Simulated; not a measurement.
# B3Pt6Nd3, a composed functional: a self-consistent calculation at fixed positions

Program: an electronic-structure code (development build), plane waves with its own PAW datasets. The cell is strained, with displaced atoms. It was generated, and needn't be a real material.

## Input

Lengths are in Å, energies in eV and positions fractional. Keys for the starting density, mixing and convergence are left out.

```yaml
crystal:
  lattice:
    - [2.686821, 4.575323, 0.060979]
    - [-2.496351, 4.465354, 0.065213]
    - [-0.006151, 0.105842, 8.045028]
  atoms:
    - { symbol: B, position: [0.533792, 0.444359, 0.502901] }
    - { symbol: B, position: [0.453758, 0.029294, 0.820277] }
    - { symbol: B, position: [0.081748, 0.45998, 0.18422] }
    - { symbol: Pt, position: [0.179615, 0.125043, 0.989106] }
    - { symbol: Pt, position: [0.852607, 0.291352, 0.302429] }
    - { symbol: Pt, position: [0.688817, 0.168756, 0.666379] }
    - { symbol: Pt, position: [0.833811, 0.835671, 0.014734] }
    - { symbol: Pt, position: [0.150251, 0.663151, 0.3727] }
    - { symbol: Pt, position: [0.332462, 0.800561, 0.7028] }
    - { symbol: Nd, position: [0.498094, 0.487279, 0.999532] }
    - { symbol: Nd, position: [0.518877, 0.96234, 0.326477] }
    - { symbol: Nd, position: [0.916056, 0.53159, 0.68832] }
kpoints:
  mp_grid: { grid: [4, 4, 3], shift: [0.0, 0.0, 0.5] }
magnetization:
  spin_polarized: false
scf:
  occupations: { method: fermi_dirac }
  lower_state_search: standard
hamiltonian:
  pseudopotentials: { kind: paw }
  xc: { exchange: r2scan, correlation: pbe }
basis:
  ecutwfc: 500
```

## Result

- Free energy: -97710.6540 eV per cell, -8142.5545 eV per atom (its zero depends on the PAW datasets)
- Energy extrapolated to zero smearing: -97710.1527 eV per cell
- Valence electrons: 159
- k-points at the start of the run: 26
- Spin: not polarised

Electrons near each atom are the smooth valence density's integral over a sphere (radii in Å: B 1.15, Pt 1.40, Nd 1.40). The spheres may overlap, only waves up to 11 Å⁻¹ are summed, and the values aren't ionic charges.

| Atom | Electrons |
|---|---|
| B 1 | 3.75 |
| B 2 | 3.88 |
| B 3 | 3.37 |
| Pt 4 | 17.50 |
| Pt 5 | 17.33 |
| Pt 6 | 17.63 |
| Pt 7 | 17.22 |
| Pt 8 | 17.36 |
| Pt 9 | 17.52 |
| Nd 10 | 11.76 |
| Nd 11 | 11.66 |
| Nd 12 | 11.80 |

Long-wave Fourier components of the smooth valence density, as its integral over the cell times exp(-iG·r), in electrons:

| h k l | d, Å | Re | Im |
|---|---|---|---|
| 0 0 1 | 8.043 | 4.54 | 2.75 |
| 1 0 0 | 4.578 | 4.58 | 4.92 |
| 1 1 0 | 4.516 | 9.91 | -1.22 |
| 0 1 0 | 4.413 | 6.00 | 3.39 |
| 0 0 2 | 4.021 | -5.49 | 3.00 |
| 1 0 1 | 3.998 | 4.03 | -15.4 |
| 1 1 1 | 3.984 | -7.98 | -1.59 |
| 1 0 -1 | 3.959 | 1.86 | 10.2 |
| 0 1 1 | 3.894 | 5.87 | 4.24 |
| 1 1 -1 | 3.893 | -15.3 | -10.7 |
| 0 1 -1 | 3.844 | 14.3 | -7.34 |
| 1 1 2 | 3.045 | -5.04 | 8.78 |
| 1 0 2 | 3.039 | 14.8 | -0.78 |
| 1 0 -2 | 3.004 | -8.67 | -11.6 |

This state isn't known to be the ground state.
